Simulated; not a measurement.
# Li3Sb, PBE with spin-orbit coupling: a self-consistent calculation at fixed positions

Program: an electronic-structure code (development build), plane waves with its own PAW datasets. The cell is strained, with displaced atoms. It was generated, and needn't be a real material.

## Input

Lengths are in Å, energies in eV and positions fractional. Keys for the starting density, mixing and convergence are left out.

```yaml
crystal:
  lattice:
    - [-0.076095, 3.293751, 3.303096]
    - [3.314181, 0.023424, 3.203577]
    - [3.381862, 3.261913, -0.044257]
  atoms:
    - { symbol: Li, position: [0.479907, 0.543474, 0.480326] }
    - { symbol: Li, position: [0.208801, 0.28466, 0.240174] }
    - { symbol: Li, position: [0.77429, 0.788993, 0.720494] }
    - { symbol: Sb, position: [0.992705, 0.020726, 0.000462] }
kpoints:
  mp_grid: { grid: [5, 5, 5], shift: [0.5, 0.5, 0.5] }
magnetization:
  noncollinear: true
  spin_orbit: true
scf:
  occupations: { method: fermi_dirac, width: 0.0506 }
hamiltonian:
  pseudopotentials: { kind: paw_fr }
  xc: pbe
basis:
  ecutwfc: 420
```

## Result

- Free energy: -7103.4454 eV per cell, -1775.8613 eV per atom (its zero depends on the PAW datasets)
- Energy extrapolated to zero smearing: -7103.4454 eV per cell
- Valence electrons: 24
- k-points at the start of the run: 63
- Spin: spinor wavefunctions, with every site's spin moment under 0.01 μB

Electrons near each atom are the smooth valence density's integral over a sphere (radii in Å: Li 1.40, Sb 1.40). The spheres may overlap, only waves up to 11 Å⁻¹ are summed, and the values aren't ionic charges.

| Atom | Electrons |
|---|---|
| Li 1 | 2.49 |
| Li 2 | 2.74 |
| Li 3 | 2.73 |
| Sb 4 | 13.21 |

Long-wave Fourier components of the smooth valence density, as its integral over the cell times exp(-iG·r), in electrons:

| h k l | d, Å | Re | Im |
|---|---|---|---|
| 1 0 0 | 3.899 | 9.63 | 0.28 |
| 0 0 1 | 3.848 | 8.43 | -0.33 |
| 1 1 1 | 3.783 | 7.85 | -0.85 |
| 0 1 0 | 3.746 | 8.54 | -0.82 |
| 0 1 1 | 3.384 | 7.71 | -1.17 |
| 1 1 0 | 3.273 | 7.66 | -0.41 |
| 1 0 1 | 3.266 | 7.57 | 0.21 |
| 1 0 -1 | 2.405 | 11.9 | 0.13 |
| 1 -1 0 | 2.352 | 11.4 | 2.74 |
| 1 1 2 | 2.348 | 11.7 | -0.24 |
| 2 1 1 | 2.331 | 11.5 | -0.12 |
| 1 2 1 | 2.303 | 11.2 | -2.82 |
| 0 1 -1 | 2.292 | 11.1 | -2.58 |
| 1 -1 -1 | 2.057 | 3.67 | 0.53 |

This state isn't known to be the ground state.
